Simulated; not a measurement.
# Ba2BiTiSe6, PBEsol: a self-consistent calculation at fixed positions

Program: an electronic-structure code (development build), plane waves with its own PAW datasets. The cell is a known structure type with other elements put in, then strained and with its atoms displaced. It was generated, and needn't be a real material.

## Input

Lengths are in Å, energies in eV and positions fractional. Keys for the starting density, mixing and convergence are left out.

```yaml
crystal:
  lattice:
    - [-0.014431, 5.030377, 4.930884]
    - [4.868386, -0.068946, 4.985399]
    - [4.811103, 5.027609, -0.011663]
  atoms:
    - { symbol: Ba, position: [0.257374, 0.231111, 0.259409] }
    - { symbol: Ba, position: [0.773663, 0.783657, 0.712283] }
    - { symbol: Bi, position: [0.971203, 0.012885, 0.996343] }
    - { symbol: Ti, position: [0.446545, 0.532186, 0.497592] }
    - { symbol: Se, position: [0.736533, 0.239613, 0.280732] }
    - { symbol: Se, position: [0.253033, 0.755773, 0.263377] }
    - { symbol: Se, position: [0.214279, 0.757978, 0.766098] }
    - { symbol: Se, position: [0.76034, 0.257108, 0.731687] }
    - { symbol: Se, position: [0.256919, 0.26872, 0.72589] }
    - { symbol: Se, position: [0.763741, 0.779418, 0.208265] }
kpoints:
  mp_grid: { grid: [3, 3, 3], shift: [0.5, 0.0, 0.0] }
magnetization:
  spin_polarized: false
scf:
  occupations: { method: fermi_dirac }
  lower_state_search: "off"
hamiltonian:
  pseudopotentials: { kind: paw }
  xc: pbesol
basis:
  ecutwfc: 420
```

## Result

- Free energy: -58992.3848 eV per cell, -5899.2385 eV per atom (its zero depends on the PAW datasets)
- Energy extrapolated to zero smearing: -58992.3212 eV per cell
- Valence electrons: 143
- k-points at the start of the run: 14
- Spin: not polarised

Electrons near each atom are the smooth valence density's integral over a sphere (radii in Å: Ba 1.40, Bi 1.40, Ti 1.40, Se 1.40). The spheres may overlap, only waves up to 11 Å⁻¹ are summed, and the values aren't ionic charges.

| Atom | Electrons |
|---|---|
| Ba 1 | 7.32 |
| Ba 2 | 7.37 |
| Bi 3 | 13.52 |
| Ti 4 | 11.43 |
| Se 5 | 15.24 |
| Se 6 | 15.32 |
| Se 7 | 15.37 |
| Se 8 | 15.23 |
| Se 9 | 15.24 |
| Se 10 | 15.48 |

Long-wave Fourier components of the smooth valence density, as its integral over the cell times exp(-iG·r), in electrons:

| h k l | d, Å | Re | Im |
|---|---|---|---|
| 0 1 0 | 5.792 | 7.01 | 0.78 |
| 1 0 0 | 5.708 | 6.32 | -0.93 |
| 0 0 1 | 5.702 | -2.72 | 0.44 |
| 1 1 1 | 5.687 | -2.70 | 0.15 |
| 1 0 1 | 5.063 | 34.7 | 10.7 |
| 1 1 0 | 4.963 | 36.3 | 12.3 |
| 0 1 1 | 4.846 | 35.5 | 1.64 |
| 0 1 -1 | 3.568 | 2.71 | 9.60 |
| 1 -1 0 | 3.526 | 0.80 | 4.78 |
| 2 1 1 | 3.521 | 0.11 | 13.7 |
| 1 2 1 | 3.483 | 1.66 | -0.18 |
| 1 1 2 | 3.476 | 1.76 | 12.0 |
| 1 0 -1 | 3.453 | 2.67 | 0.38 |
| 1 -1 1 | 3.061 | 6.70 | -1.33 |

This state isn't known to be the ground state.
